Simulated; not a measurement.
# Zn4O4Ga2, HSE06: a self-consistent calculation at fixed positions

Program: an electronic-structure code (development build), plane waves with its own PAW datasets. The cell is a known structure type with other elements put in, at an estimated volume. It was generated, and needn't be a real material.

## Input

Lengths are in Å, energies in eV and positions fractional. Keys for the starting density, mixing and convergence are left out.

```yaml
crystal:
  lattice:
    - [2.52419, 3.886587, 2.917683]
    - [5.424721, 0.0, 0.0]
    - [-2.52419, 3.886587, -2.917683]
  atoms:
    - { symbol: Zn, position: [0.0, 0.5, 0.5] }
    - { symbol: Zn, position: [0.0, 0.0, 0.5] }
    - { symbol: O, position: [0.641, 0.865, 0.749] }
    - { symbol: O, position: [0.249, 0.635, 0.141] }
    - { symbol: O, position: [0.359, 0.135, 0.251] }
    - { symbol: O, position: [0.751, 0.365, 0.859] }
    - { symbol: Ga, position: [0.375, 0.75, 0.875] }
    - { symbol: Ga, position: [0.625, 0.25, 0.125] }
    - { symbol: Zn, position: [0.5, 0.0, 0.5] }
    - { symbol: Zn, position: [0.0, 0.5, 0.0] }
kpoints:
  mp_grid: { grid: [2, 3, 2], shift: [0, 0, 0] }
magnetization:
  spin_polarized: false
scf:
  occupations: { method: cold, width: 0.0812 }
hamiltonian:
  pseudopotentials: { kind: paw }
  xc: hse06
basis:
  ecutwfc: 420
```

## Result

The hybrid ran on the mesh above. Its free energy and density were then corrected to a 4×5×4 mesh, by adding the change that a PBE run showed between the two meshes.

- Free energy: -23106.8749 eV per cell, -2310.6875 eV per atom (its zero depends on the PAW datasets)
- Valence electrons: 98
- k-points at the start of the run: 6
- Spin: not polarised

Electrons near each atom are the smooth valence density's integral over a sphere (radii in Å: Zn 1.40, O 0.95, Ga 1.40). The spheres may overlap, only waves up to 11 Å⁻¹ are summed, and the values aren't ionic charges.

| Atom | Electrons |
|---|---|
| Zn 1 | 11.85 |
| Zn 2 | 11.85 |
| O 3 | 5.79 |
| O 4 | 5.79 |
| O 5 | 5.79 |
| O 6 | 5.79 |
| Ga 7 | 12.15 |
| Ga 8 | 12.15 |
| Zn 9 | 11.89 |
| Zn 10 | 11.89 |

Long-wave Fourier components of the smooth valence density, as its integral over the cell times exp(-iG·r), in electrons:

| h k l | d, Å | Re | Im |
|---|---|---|---|
| 0 0 1 | 4.667 | 1.75 | 0.00 |
| 1 0 0 | 4.667 | -1.75 | 0.00 |
| 0 1 -1 | 4.442 | -7.27 | 0.00 |
| 1 1 0 | 4.442 | -7.27 | 0.00 |
| 1 0 1 | 3.887 | -15.4 | 0.00 |
| 1 0 -1 | 2.918 | -4.39 | 0.00 |
| 1 1 1 | 2.821 | 25.8 | 0.00 |
| 1 -1 1 | 2.821 | -25.8 | 0.00 |
| 0 1 -2 | 2.734 | 6.35 | 0.00 |
| 2 1 0 | 2.734 | -6.35 | 0.00 |
| 1 2 -1 | 2.707 | 5.19 | 0.00 |
| 0 1 1 | 2.500 | -31.4 | 0.00 |
| 1 -1 0 | 2.500 | -31.4 | 0.00 |
| 1 2 0 | 2.396 | 13.1 | 0.00 |

This state isn't known to be the ground state.
